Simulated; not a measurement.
# Y2SiGe5, r2SCAN: a self-consistent calculation at fixed positions

Program: an electronic-structure code (development build), plane waves with its own PAW datasets. The cell is a crystal's, with a point defect. It was generated, and needn't be a real material.

## Input

Lengths are in Å, energies in eV and positions fractional. Keys for the starting density, mixing and convergence are left out.

```yaml
crystal:
  lattice:
    - [4.047016, 0.019332, 0.002588]
    - [1.973959, -10.42414, 0.035571]
    - [-0.002509, 0.012966, -3.964574]
  atoms:
    - { symbol: "Y", position: [0.444197, 0.189718, 0.730478] }
    - { symbol: "Y", position: [0.584289, 0.819808, 0.272632] }
    - { symbol: Si, position: [0.103944, 0.915813, 0.726159] }
    - { symbol: Ge, position: [0.938712, 0.07611, 0.255203] }
    - { symbol: Ge, position: [0.805528, 0.384407, 0.750004] }
    - { symbol: Ge, position: [0.245229, 0.603062, 0.291667] }
    - { symbol: Ge, position: [0.716195, 0.617533, 0.744134] }
    - { symbol: Ge, position: [0.298547, 0.401973, 0.298343] }
kpoints:
  mp_grid: { grid: [5, 2, 5], shift: [0.0, 0.5, 0.5] }
magnetization:
  spin_polarized: false
scf:
  occupations: { method: fermi_dirac, width: 0.0853 }
  lower_state_search: "off"
hamiltonian:
  pseudopotentials: { kind: paw }
  xc: r2scan
basis:
  ecutwfc: 500
```

## Result

- Free energy: -29875.0020 eV per cell, -3734.3753 eV per atom (its zero depends on the PAW datasets)
- Energy extrapolated to zero smearing: -29874.9668 eV per cell
- Valence electrons: 96
- k-points at the start of the run: 25
- Spin: not polarised

Electrons near each atom are the smooth valence density's integral over a sphere (radii in Å: Y 1.40, Si 1.40, Ge 1.40). The spheres may overlap, only waves up to 11 Å⁻¹ are summed, and the values aren't ionic charges.

| Atom | Electrons |
|---|---|
| Y 1 | 8.91 |
| Y 2 | 8.91 |
| Si 3 | 3.26 |
| Ge 4 | 12.96 |
| Ge 5 | 13.02 |
| Ge 6 | 13.24 |
| Ge 7 | 12.98 |
| Ge 8 | 13.25 |

Long-wave Fourier components of the smooth valence density, as its integral over the cell times exp(-iG·r), in electrons:

| h k l | d, Å | Re | Im |
|---|---|---|---|
| 0 1 0 | 10.433 | -18.6 | -4.15 |
| 0 2 0 | 5.217 | 6.86 | -7.17 |
| 1 0 0 | 3.980 | -2.16 | 3.69 |
| 1 1 0 | 3.966 | 4.29 | -0.34 |
| 0 0 1 | 3.965 | -9.11 | -8.30 |
| 0 1 -1 | 3.714 | -2.22 | 7.61 |
| 0 1 1 | 3.698 | 9.99 | -7.91 |
| 1 -1 0 | 3.513 | 8.87 | 10.0 |
| 1 2 0 | 3.483 | 13.0 | -7.26 |
| 0 3 0 | 3.478 | 9.04 | -8.36 |
| 0 2 -1 | 3.167 | 0.68 | 9.31 |
| 0 2 1 | 3.147 | -2.69 | -9.34 |
| 1 -2 0 | 2.919 | 10.9 | 2.11 |
| 1 3 0 | 2.892 | 15.0 | -5.75 |

This state isn't known to be the ground state.
